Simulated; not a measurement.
# NaCo4As3, r2SCAN with spin-orbit coupling: a self-consistent calculation at fixed positions

Program: an electronic-structure code (development build), plane waves with its own PAW datasets. The cell is a known structure type with other elements put in, at an estimated volume. It was generated, and needn't be a real material.

## Input

Lengths are in Å, energies in eV and positions fractional. Keys for the starting density, mixing and convergence are left out.

```yaml
crystal:
  lattice:
    - [1.968383, 3.409334, 0.0]
    - [-1.968383, 3.409334, 0.0]
    - [0.0, -2.272889, 9.921895]
  atoms:
    - { symbol: Na, position: [0.5, 0.5, 0.5] }
    - { symbol: Co, position: [0.09568, 0.09568, 0.28704] }
    - { symbol: Co, position: [0.90432, 0.90432, 0.71296] }
    - { symbol: Co, position: [0.29908, 0.29908, 0.89724] }
    - { symbol: Co, position: [0.70092, 0.70092, 0.10276] }
    - { symbol: As, position: [0.22053, 0.22053, 0.66159] }
    - { symbol: As, position: [0.77947, 0.77947, 0.33841] }
    - { symbol: As, position: [0.0, 0.0, 0.0] }
kpoints:
  mp_grid: { grid: [5, 5, 2], shift: [0.0, 0.0, 0.5] }
magnetization:
  noncollinear: true
  spin_orbit: true
scf:
  occupations: { method: fermi_dirac }
hamiltonian:
  pseudopotentials: { kind: paw_fr }
  xc: r2scan
basis:
  ecutwfc: 500
```

## Result

- Free energy: -36592.5541 eV per cell, -4574.0693 eV per atom (its zero depends on the PAW datasets)
- Energy extrapolated to zero smearing: -36592.4599 eV per cell
- Valence electrons: 122
- k-points at the start of the run: 15
- Spin: spinor wavefunctions, with every site's spin moment under 0.01 μB

Electrons near each atom are the smooth valence density's integral over a sphere (radii in Å: Na 1.40, Co 1.39, As 1.40). The spheres may overlap, only waves up to 11 Å⁻¹ are summed, and the values aren't ionic charges.

| Atom | Electrons |
|---|---|
| Na 1 | 8.51 |
| Co 2 | 16.66 |
| Co 3 | 16.66 |
| Co 4 | 16.54 |
| Co 5 | 16.54 |
| As 6 | 14.37 |
| As 7 | 14.37 |
| As 8 | 14.21 |

Long-wave Fourier components of the smooth valence density, as its integral over the cell times exp(-iG·r), in electrons:

| h k l | d, Å | Re | Im |
|---|---|---|---|
| 0 0 1 | 9.922 | 9.25 | 0.00 |
| 0 0 2 | 4.961 | -9.44 | 0.00 |
| 0 1 0 | 3.387 | 21.7 | 0.00 |
| 1 1 -1 | 3.387 | 21.7 | 0.00 |
| 1 0 0 | 3.387 | 21.7 | 0.00 |
| 0 1 -1 | 3.323 | -14.4 | 0.00 |
| 1 1 0 | 3.323 | -14.4 | 0.00 |
| 1 0 -1 | 3.323 | -14.4 | 0.00 |
| 0 0 3 | 3.307 | 32.5 | 0.00 |
| 0 1 1 | 3.099 | 21.6 | 0.00 |
| 1 1 -2 | 3.099 | 21.6 | 0.00 |
| 1 0 1 | 3.099 | 21.6 | 0.00 |
| 0 1 -2 | 2.958 | -30.5 | 0.00 |
| 1 1 1 | 2.958 | -30.5 | 0.00 |

A later search on this cell and these settings reached a state 94 meV per atom lower, so the state above isn't the ground state.
